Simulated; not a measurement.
# Bi2O8Li6, r2SCAN: a self-consistent calculation at fixed positions

Program: an electronic-structure code (development build), plane waves with its own PAW datasets. The cell is a known structure type with other elements put in, at an estimated volume. It was generated, and needn't be a real material.

## Input

Lengths are in Å, energies in eV and positions fractional. Keys for the starting density, mixing and convergence are left out.

```yaml
crystal:
  lattice:
    - [5.239041, 0.0, 0.0]
    - [0.0, 6.189798, 0.0]
    - [-1.688037, 0.0, 4.941891]
  atoms:
    - { symbol: Bi, position: [0.0, 0.14338, 0.25] }
    - { symbol: Bi, position: [0.0, 0.85662, 0.75] }
    - { symbol: O, position: [0.2214, 0.1021, 0.9964] }
    - { symbol: O, position: [0.7786, 0.1021, 0.5036] }
    - { symbol: O, position: [0.7786, 0.8979, 0.0036] }
    - { symbol: O, position: [0.2214, 0.8979, 0.4964] }
    - { symbol: O, position: [0.7545, 0.3591, 0.0231] }
    - { symbol: O, position: [0.2455, 0.3591, 0.4769] }
    - { symbol: O, position: [0.2455, 0.6409, 0.9769] }
    - { symbol: O, position: [0.7545, 0.6409, 0.5231] }
    - { symbol: Li, position: [0.0, 0.6161, 0.25] }
    - { symbol: Li, position: [0.0, 0.3839, 0.75] }
    - { symbol: Li, position: [0.5, 0.1485, 0.75] }
    - { symbol: Li, position: [0.5, 0.8515, 0.25] }
    - { symbol: Li, position: [0.5, 0.4227, 0.25] }
    - { symbol: Li, position: [0.5, 0.5773, 0.75] }
kpoints:
  mp_grid: { grid: [4, 3, 4], shift: [0.5, 0.5, 0.5] }
magnetization:
  spin_polarized: false
scf:
  occupations: { method: fermi_dirac, width: 0.089 }
  lower_state_search: "off"
hamiltonian:
  pseudopotentials: { kind: paw }
  xc: r2scan
basis:
  ecutwfc: 500
```

## Result

- Free energy: -30606.7103 eV per cell, -1912.9194 eV per atom (its zero depends on the PAW datasets)
- Energy extrapolated to zero smearing: -30606.7103 eV per cell
- Valence electrons: 96
- k-points at the start of the run: 16
- Spin: not polarised

Electrons near each atom are the smooth valence density's integral over a sphere (radii in Å: Bi 1.40, O 0.95, Li 1.40). The spheres may overlap, only waves up to 11 Å⁻¹ are summed, and the values aren't ionic charges.

| Atom | Electrons |
|---|---|
| Bi 1 | 13.61 |
| Bi 2 | 13.61 |
| O 3 | 5.79 |
| O 4 | 5.79 |
| O 5 | 5.79 |
| O 6 | 5.79 |
| O 7 | 5.77 |
| O 8 | 5.77 |
| O 9 | 5.77 |
| O 10 | 5.77 |
| Li 11 | 3.11 |
| Li 12 | 3.11 |
| Li 13 | 3.14 |
| Li 14 | 3.14 |
| Li 15 | 3.09 |
| Li 16 | 3.09 |

Long-wave Fourier components of the smooth valence density, as the integral over the cell of the density times exp(-iG·r), in electrons:

| h k l | d, Å | Re | Im |
|---|---|---|---|
| 0 1 0 | 6.190 | 13.8 | 0.00 |
| 1 0 0 | 4.958 | 22.3 | 0.00 |
| 1 1 0 | 3.870 | 12.6 | 0.00 |
| 1 -1 0 | 3.870 | 12.6 | 0.00 |
| 0 1 1 | 3.862 | -12.9 | 0.00 |
| 0 1 -1 | 3.862 | 12.9 | 0.00 |
| 1 1 -1 | 3.506 | 16.4 | 0.00 |
| 1 -1 -1 | 3.506 | -16.4 | 0.00 |
| 0 2 0 | 3.095 | -0.65 | 0.00 |
| 1 1 1 | 2.731 | -6.69 | 0.00 |
| 1 -1 1 | 2.731 | 6.69 | 0.00 |
| 1 2 0 | 2.625 | -2.77 | 0.00 |
| 1 -2 0 | 2.625 | -2.77 | 0.00 |
| 0 2 1 | 2.623 | -7.62 | 0.00 |

This state isn't known to be the ground state.
